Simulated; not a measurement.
# B4Ir4Ca2, PBEsol with spin-orbit coupling: a self-consistent calculation at fixed positions

Program: an electronic-structure code (development build), plane waves with its own PAW datasets. The cell is strained, with displaced atoms. It was generated, and needn't be a real material.

## Input

Lengths are in Å, energies in eV and positions fractional. Keys for the starting density, mixing and convergence are left out.

```yaml
crystal:
  lattice:
    - [0.000141, 4.523731, 2.869497]
    - [-0.000176, -4.521207, 2.865522]
    - [5.230582, -0.001078, -2.867541]
  atoms:
    - { symbol: B, position: [0.338451, 0.692273, 0.040494] }
    - { symbol: B, position: [0.68644, 0.343475, 0.990853] }
    - { symbol: B, position: [0.43523, 0.574415, 0.494116] }
    - { symbol: B, position: [0.081583, 0.936117, 0.501635] }
    - { symbol: Ir, position: [0.351628, 0.38002, 0.744554] }
    - { symbol: Ir, position: [0.65833, 0.670619, 0.259091] }
    - { symbol: Ir, position: [0.373666, 0.880444, 0.733248] }
    - { symbol: Ir, position: [0.1411, 0.596726, 0.248793] }
    - { symbol: Ca, position: [0.003154, 0.993877, 0.9958] }
    - { symbol: Ca, position: [0.743126, 0.248217, 0.481141] }
kpoints:
  mp_grid: { grid: [4, 4, 4], shift: [0.0, 0.0, 0.0] }
magnetization:
  noncollinear: true
  spin_orbit: true
scf:
  occupations: { method: fermi_dirac }
hamiltonian:
  pseudopotentials: { kind: paw_fr }
  xc: pbesol
basis:
  ecutwfc: 420
```

## Result

- Free energy: -51523.5273 eV per cell, -5152.3527 eV per atom (its zero depends on the PAW datasets)
- Energy extrapolated to zero smearing: -51523.4962 eV per cell
- Valence electrons: 100
- k-points at the start of the run: 36
- Spin: spinor wavefunctions, with every site's spin moment under 0.01 μB

Electrons near each atom are the smooth valence density's integral over a sphere (radii in Å: B 1.15, Ir 1.40, Ca 1.40). The spheres may overlap, only waves up to 11 Å⁻¹ are summed, and the values aren't ionic charges.

| Atom | Electrons |
|---|---|
| B 1 | 3.67 |
| B 2 | 3.20 |
| B 3 | 3.57 |
| B 4 | 3.61 |
| Ir 5 | 16.59 |
| Ir 6 | 16.80 |
| Ir 7 | 16.59 |
| Ir 8 | 16.89 |
| Ca 9 | 8.58 |
| Ca 10 | 8.61 |

Long-wave Fourier components of the smooth valence density, as the integral over the cell of the density times exp(-iG·r), in electrons:

| h k l | d, Å | Re | Im |
|---|---|---|---|
| 0 0 1 | 5.231 | -2.70 | -1.27 |
| 1 -1 0 | 4.522 | 0.47 | 5.72 |
| 1 0 0 | 4.397 | -10.8 | -13.6 |
| 1 0 -1 | 4.397 | -13.4 | 12.8 |
| 0 1 -1 | 4.394 | -13.9 | -12.7 |
| 0 1 0 | 4.394 | -11.4 | 13.9 |
| 1 -1 1 | 3.421 | 11.3 | 0.32 |
| 1 -1 -1 | 3.421 | 5.42 | -0.82 |
| 1 1 -1 | 2.868 | -0.88 | -2.33 |
| 1 0 1 | 2.830 | 20.8 | -16.3 |
| 1 0 -2 | 2.830 | 20.0 | 16.2 |
| 0 1 -2 | 2.830 | 14.6 | -16.3 |
| 0 1 1 | 2.829 | 17.2 | 16.1 |
| 0 0 2 | 2.615 | -19.8 | -0.55 |

This state isn't known to be the ground state.
